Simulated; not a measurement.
# CaSn, a composed functional: a self-consistent calculation at fixed positions

Program: an electronic-structure code (development build), plane waves with its own PAW datasets. The system is an isolated atom, molecule or cluster in a periodic box.

## Input

Lengths are in Å, energies in eV and positions fractional. Keys for the starting density, mixing and convergence are left out.

```yaml
crystal:
  lattice:
    - [13.639968, 0.0, 0.0]
    - [0.0, 11.139895, 0.0]
    - [0.0, 0.0, 13.841548]
  atoms:
    - { symbol: Ca, position: [0.115955, 0.159442, 0.038973] }
    - { symbol: Sn, position: [0.994591, 0.25021, 0.255774] }
kpoints:
  mp_grid: { grid: [1, 1, 1], shift: [0.0, 0.0, 0.0] }
magnetization:
  spin_polarized: false
scf:
  occupations: { method: fermi_dirac }
  lower_state_search: "off"
hamiltonian:
  pseudopotentials: { kind: paw }
  xc:
    exchange: { pbe: { weight: 1.0, kappa: 0.641, mu: 0.1285 } }
    correlation: pbesol
basis:
  ecutwfc: 420
```

## Result

- Free energy: -7742.4285 eV per cell, -3871.2142 eV per atom (its zero depends on the PAW datasets)
- Energy extrapolated to zero smearing: -7742.2533 eV per cell
- Valence electrons: 24
- k-points at the start of the run: 1
- Spin: not polarised

Electrons near each atom are the smooth valence density's integral over a sphere (radii in Å: Ca 1.40, Sn 1.40). The spheres may overlap, only waves up to 11 Å⁻¹ are summed, and the values aren't ionic charges.

| Atom | Electrons |
|---|---|
| Ca 1 | 8.25 |
| Sn 2 | 12.00 |

Long-wave Fourier components of the smooth valence density, as its integral over the cell times exp(-iG·r), in electrons:

| h k l | d, Å | Re | Im |
|---|---|---|---|
| 0 0 1 | 13.841 | 8.60 | -16.1 |
| 1 0 0 | 13.640 | 20.7 | -5.75 |
| 0 1 0 | 11.140 | 4.91 | -21.2 |
| 1 0 1 | 9.715 | 5.03 | -20.7 |
| 1 0 -1 | 9.715 | 7.12 | 9.17 |
| 0 1 1 | 8.678 | -10.3 | -7.94 |
| 0 1 -1 | 8.678 | 19.5 | -5.61 |
| 1 1 0 | 8.628 | -0.98 | -21.7 |
| 1 -1 0 | 8.628 | 8.05 | 15.4 |
| 1 1 1 | 7.322 | -16.0 | -7.80 |
| 1 1 -1 | 7.322 | 13.3 | -7.65 |
| 1 -1 1 | 7.322 | 21.1 | 0.23 |
| 1 -1 -1 | 7.322 | -5.28 | 3.48 |
| 0 0 2 | 6.921 | -5.08 | -3.21 |

This state isn't known to be the ground state.
